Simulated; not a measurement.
# S7KP2Cd, a composed functional: a self-consistent calculation at fixed positions

Program: an electronic-structure code (development build), plane waves with its own PAW datasets. The cell is a known structure type with other elements put in, then strained and with its atoms displaced. It was generated, and needn't be a real material.

## Input

Lengths are in Å, energies in eV and positions fractional. Keys for the starting density, mixing and convergence are left out.

```yaml
crystal:
  lattice:
    - [4.452465, 5.105003, 0.015417]
    - [4.455107, -5.107322, 0.0017]
    - [0.982994, -0.008844, -6.344176]
  atoms:
    - { symbol: S, position: [0.700836, 0.616301, 0.305624] }
    - { symbol: S, position: [0.357277, 0.29369, 0.709422] }
    - { symbol: S, position: [0.884362, 0.512008, 0.835823] }
    - { symbol: S, position: [0.507546, 0.113344, 0.171964] }
    - { symbol: K, position: [0.934325, 0.078781, 0.501753] }
    - { symbol: P, position: [0.967485, 0.632858, 0.092423] }
    - { symbol: P, position: [0.354711, 0.021869, 0.924218] }
    - { symbol: Cd, position: [0.506585, 0.492195, 0.004044] }
    - { symbol: S, position: [0.034292, 0.966978, 0.007583] }
    - { symbol: S, position: [0.179481, 0.525267, 0.26011] }
    - { symbol: S, position: [0.487542, 0.823168, 0.752872] }
kpoints:
  mp_grid: { grid: [3, 3, 3], shift: [0.0, 0.5, 0.0] }
magnetization:
  spin_polarized: false
scf:
  occupations: { method: fermi_dirac }
  lower_state_search: "off"
hamiltonian:
  pseudopotentials: { kind: paw }
  xc: { exchange: r2scan, correlation: pbe }
basis:
  ecutwfc: 500
```

## Result

- Free energy: -17675.2466 eV per cell, -1606.8406 eV per atom (its zero depends on the PAW datasets)
- Energy extrapolated to zero smearing: -17675.1549 eV per cell
- Valence electrons: 81
- k-points at the start of the run: 14
- Spin: not polarised

Electrons near each atom are the smooth valence density's integral over a sphere (radii in Å: S 1.32, K 1.40, P 1.39, Cd 1.40). The spheres may overlap, only waves up to 11 Å⁻¹ are summed, and the values aren't ionic charges.

| Atom | Electrons |
|---|---|
| S 1 | 5.33 |
| S 2 | 5.28 |
| S 3 | 5.45 |
| S 4 | 5.36 |
| K 5 | 7.79 |
| P 6 | 5.28 |
| P 7 | 5.18 |
| Cd 8 | 18.67 |
| S 9 | 5.40 |
| S 10 | 5.41 |
| S 11 | 5.38 |

Long-wave Fourier components of the smooth valence density, as its integral over the cell times exp(-iG·r), in electrons:

| h k l | d, Å | Re | Im |
|---|---|---|---|
| 0 1 0 | 6.669 | -14.4 | -0.21 |
| 1 0 0 | 6.668 | -13.7 | -0.07 |
| 0 0 1 | 6.346 | 23.7 | -0.92 |
| 1 -1 0 | 5.106 | 18.4 | -6.07 |
| 0 1 1 | 4.890 | -14.2 | 8.13 |
| 1 0 1 | 4.880 | -14.6 | -6.54 |
| 1 1 0 | 4.403 | 9.18 | -0.71 |
| 1 0 -1 | 4.358 | -19.4 | -0.10 |
| 0 1 -1 | 4.351 | -18.2 | -0.59 |
| 1 -1 -1 | 3.983 | 8.97 | -13.6 |
| 1 -1 1 | 3.973 | 7.75 | -12.6 |
| 1 1 1 | 3.904 | 14.6 | -0.91 |
| 1 1 -1 | 3.385 | 2.59 | 1.60 |
| 0 2 0 | 3.334 | 23.9 | -7.84 |

This state isn't known to be the ground state.
